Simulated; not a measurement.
# B2Co2H, r2SCAN: a self-consistent calculation at fixed positions

Program: an electronic-structure code (development build), plane waves with its own PAW datasets. The cell is a known structure type with other elements put in, at an estimated volume. It was generated, and needn't be a real material.

## Input

Lengths are in Å, energies in eV and positions fractional. Keys for the starting density, mixing and convergence are left out.

```yaml
crystal:
  lattice:
    - [0.0, 3.152487, 0.0]
    - [3.152487, 0.0, 0.0]
    - [1.576244, 1.576244, -4.284967]
  atoms:
    - { symbol: B, position: [0.375, 0.375, 0.25] }
    - { symbol: B, position: [0.625, 0.625, 0.75] }
    - { symbol: Co, position: [0.75, 0.25, 0.5] }
    - { symbol: Co, position: [0.25, 0.75, 0.5] }
    - { symbol: H, position: [0.0, 0.0, 0.0] }
kpoints:
  mp_grid: { grid: [6, 6, 4], shift: [0.5, 0.5, 0.0] }
magnetization:
  spin_polarized: false
scf:
  occupations: { method: fermi_dirac, width: 0.0817 }
  lower_state_search: "off"
hamiltonian:
  pseudopotentials: { kind: paw }
  xc: r2scan
basis:
  ecutwfc: 500
```

## Result

- Free energy: -10587.4309 eV per cell, -2117.4862 eV per atom (its zero depends on the PAW datasets)
- Energy extrapolated to zero smearing: -10587.4029 eV per cell
- Valence electrons: 41
- k-points at the start of the run: 45
- Spin: not polarised

Electrons near each atom are the smooth valence density's integral over a sphere (radii in Å: B 1.15, Co 1.39, H 0.66). The spheres may overlap, only waves up to 11 Å⁻¹ are summed, and the values aren't ionic charges.

| Atom | Electrons |
|---|---|
| B 1 | 3.27 |
| B 2 | 3.27 |
| Co 3 | 18.22 |
| Co 4 | 18.22 |
| H 5 | 0.38 |

Long-wave Fourier components of the smooth valence density, as its integral over the cell times exp(-iG·r), in electrons:

| h k l | d, Å | Re | Im |
|---|---|---|---|
| 0 0 1 | 4.285 | -28.3 | 0.00 |
| 0 1 0 | 2.959 | -1.35 | 0.00 |
| 0 1 1 | 2.959 | -1.35 | 0.00 |
| 1 0 0 | 2.959 | -1.35 | 0.00 |
| 1 0 1 | 2.959 | -1.35 | 0.00 |
| 1 1 1 | 2.229 | -19.2 | 0.00 |
| 1 -1 0 | 2.229 | -19.2 | 0.00 |
| 0 0 2 | 2.143 | 19.4 | 0.00 |
| 0 1 -1 | 2.117 | 1.32 | 0.00 |
| 1 0 -1 | 2.117 | 1.32 | 0.00 |
| 0 1 2 | 2.117 | 1.32 | 0.00 |
| 1 0 2 | 2.117 | 1.32 | 0.00 |
| 1 1 0 | 1.978 | 19.1 | 0.00 |
| 1 1 2 | 1.978 | 19.1 | 0.00 |

This state isn't known to be the ground state.
